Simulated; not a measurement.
# Li4Si2Ba2, PBE: a self-consistent calculation at fixed positions

Program: an electronic-structure code (development build), plane waves with its own PAW datasets. The cell is disordered. It was generated, and needn't be a real material.

## Input

Lengths are in Å, energies in eV and positions fractional. Keys for the starting density, mixing and convergence are left out.

```yaml
crystal:
  lattice:
    - [5.674837, -0.108097, -0.041819]
    - [0.629553, 6.054104, -0.305062]
    - [0.687022, 0.307517, 5.877493]
  atoms:
    - { symbol: Li, position: [0.244896, 0.749165, 0.177752] }
    - { symbol: Li, position: [0.894899, 0.750422, 0.610603] }
    - { symbol: Li, position: [0.709422, 0.253541, 0.720284] }
    - { symbol: Li, position: [0.445357, 0.627662, 0.650692] }
    - { symbol: Si, position: [0.393337, 0.105539, 0.00602] }
    - { symbol: Si, position: [0.93937, 0.05389, 0.084062] }
    - { symbol: Ba, position: [0.765727, 0.540355, 0.151045] }
    - { symbol: Ba, position: [0.240895, 0.145552, 0.519602] }
kpoints:
  mp_grid: { grid: [3, 3, 3], shift: [0.5, 0.5, 0.0] }
magnetization:
  spin_polarized: false
scf:
  occupations: { method: fermi_dirac }
  lower_state_search: "off"
hamiltonian:
  pseudopotentials: { kind: paw }
  xc: pbe
basis:
  ecutwfc: 420
```

## Result

- Free energy: -13988.4606 eV per cell, -1748.5576 eV per atom (its zero depends on the PAW datasets)
- Energy extrapolated to zero smearing: -13988.3943 eV per cell
- Valence electrons: 40
- k-points at the start of the run: 14
- Spin: not polarised

Electrons near each atom are the smooth valence density's integral over a sphere (radii in Å: Li 1.40, Si 1.40, Ba 1.40). The spheres may overlap, only waves up to 11 Å⁻¹ are summed, and the values aren't ionic charges.

| Atom | Electrons |
|---|---|
| Li 1 | 2.76 |
| Li 2 | 2.51 |
| Li 3 | 2.71 |
| Li 4 | 2.54 |
| Si 5 | 3.08 |
| Si 6 | 3.06 |
| Ba 7 | 7.42 |
| Ba 8 | 7.45 |

Long-wave Fourier components of the smooth valence density, as the integral over the cell of the density times exp(-iG·r), in electrons:

| h k l | d, Å | Re | Im |
|---|---|---|---|
| 0 1 0 | 6.072 | 0.81 | -2.53 |
| 0 0 1 | 5.891 | -0.20 | -2.75 |
| 1 0 0 | 5.623 | 0.61 | -0.14 |
| 1 1 0 | 4.310 | -1.21 | -7.52 |
| 1 0 1 | 4.304 | 1.25 | 3.58 |
| 0 1 1 | 4.238 | 0.81 | 4.19 |
| 0 1 -1 | 4.218 | -4.72 | -0.40 |
| 1 -1 0 | 3.964 | 4.04 | -9.14 |
| 1 0 -1 | 3.866 | -0.72 | 7.84 |
| 1 1 1 | 3.629 | -1.06 | 0.59 |
| 1 -1 1 | 3.404 | -6.89 | 0.16 |
| 1 1 -1 | 3.345 | 5.86 | -0.97 |
| 1 -1 -1 | 3.184 | -1.70 | -1.11 |
| 0 2 0 | 3.036 | -2.33 | -8.43 |

This state isn't known to be the ground state.
